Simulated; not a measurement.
# Ca4Au4Pb2, r2SCAN: a self-consistent calculation at fixed positions

Program: an electronic-structure code (development build), plane waves with its own PAW datasets. The cell is strained, with displaced atoms. It was generated, and needn't be a real material.

## Input

Lengths are in Å, energies in eV and positions fractional. Keys for the starting density, mixing and convergence are left out.

```yaml
crystal:
  lattice:
    - [8.048196, -0.056873, -0.134889]
    - [-0.056873, 7.758174, 0.049083]
    - [-0.064196, 0.023359, 3.750922]
  atoms:
    - { symbol: Ca, position: [0.155652, 0.65734, 0.560336] }
    - { symbol: Ca, position: [0.358708, 0.151766, 0.473077] }
    - { symbol: Ca, position: [0.829078, 0.33091, 0.517561] }
    - { symbol: Ca, position: [0.695416, 0.812989, 0.47392] }
    - { symbol: Au, position: [0.626788, 0.101965, 0.997933] }
    - { symbol: Au, position: [0.872783, 0.60821, 0.950682] }
    - { symbol: Au, position: [0.381816, 0.874096, 0.001206] }
    - { symbol: Au, position: [0.133818, 0.39241, 0.968648] }
    - { symbol: Pb, position: [0.013403, 0.994331, 0.915536] }
    - { symbol: Pb, position: [0.47399, 0.452063, 0.94092] }
kpoints:
  mp_grid: { grid: [3, 3, 5], shift: [0.5, 0.5, 0.5] }
magnetization:
  spin_polarized: false
scf:
  occupations: { method: fermi_dirac, width: 0.02 }
  lower_state_search: "off"
hamiltonian:
  pseudopotentials: { kind: paw }
  xc: r2scan
basis:
  ecutwfc: 500
```

## Result

- Free energy: -83788.6118 eV per cell, -8378.8612 eV per atom (its zero depends on the PAW datasets)
- Energy extrapolated to zero smearing: -83788.6090 eV per cell
- Valence electrons: 144
- k-points at the start of the run: 23
- Spin: not polarised

Electrons near each atom are the smooth valence density's integral over a sphere (radii in Å: Ca 1.40, Au 1.40, Pb 1.40). The spheres may overlap, only waves up to 11 Å⁻¹ are summed, and the values aren't ionic charges.

| Atom | Electrons |
|---|---|
| Ca 1 | 8.64 |
| Ca 2 | 8.57 |
| Ca 3 | 8.52 |
| Ca 4 | 8.52 |
| Au 5 | 18.02 |
| Au 6 | 18.04 |
| Au 7 | 17.97 |
| Au 8 | 18.03 |
| Pb 9 | 12.06 |
| Pb 10 | 12.12 |

Long-wave Fourier components of the smooth valence density, as its integral over the cell times exp(-iG·r), in electrons:

| h k l | d, Å | Re | Im |
|---|---|---|---|
| 1 0 0 | 8.044 | -0.54 | -0.99 |
| 0 1 0 | 7.757 | -1.00 | -0.60 |
| 1 -1 0 | 5.623 | -20.4 | -2.10 |
| 1 1 0 | 5.545 | -22.3 | 6.76 |
| 2 0 0 | 4.022 | 4.54 | 3.32 |
| 0 2 0 | 3.879 | 14.0 | 4.52 |
| 0 0 1 | 3.749 | 45.3 | 16.0 |
| 2 -1 0 | 3.591 | 18.1 | 0.14 |
| 2 1 0 | 3.550 | -11.8 | -5.79 |
| 1 -2 0 | 3.513 | -16.8 | 1.28 |
| 1 2 0 | 3.475 | 22.1 | -6.60 |
| 1 0 -1 | 3.443 | -3.48 | -12.1 |
| 0 1 1 | 3.392 | -1.20 | -7.14 |
| 0 1 -1 | 3.360 | 1.25 | 5.38 |

This state isn't known to be the ground state.
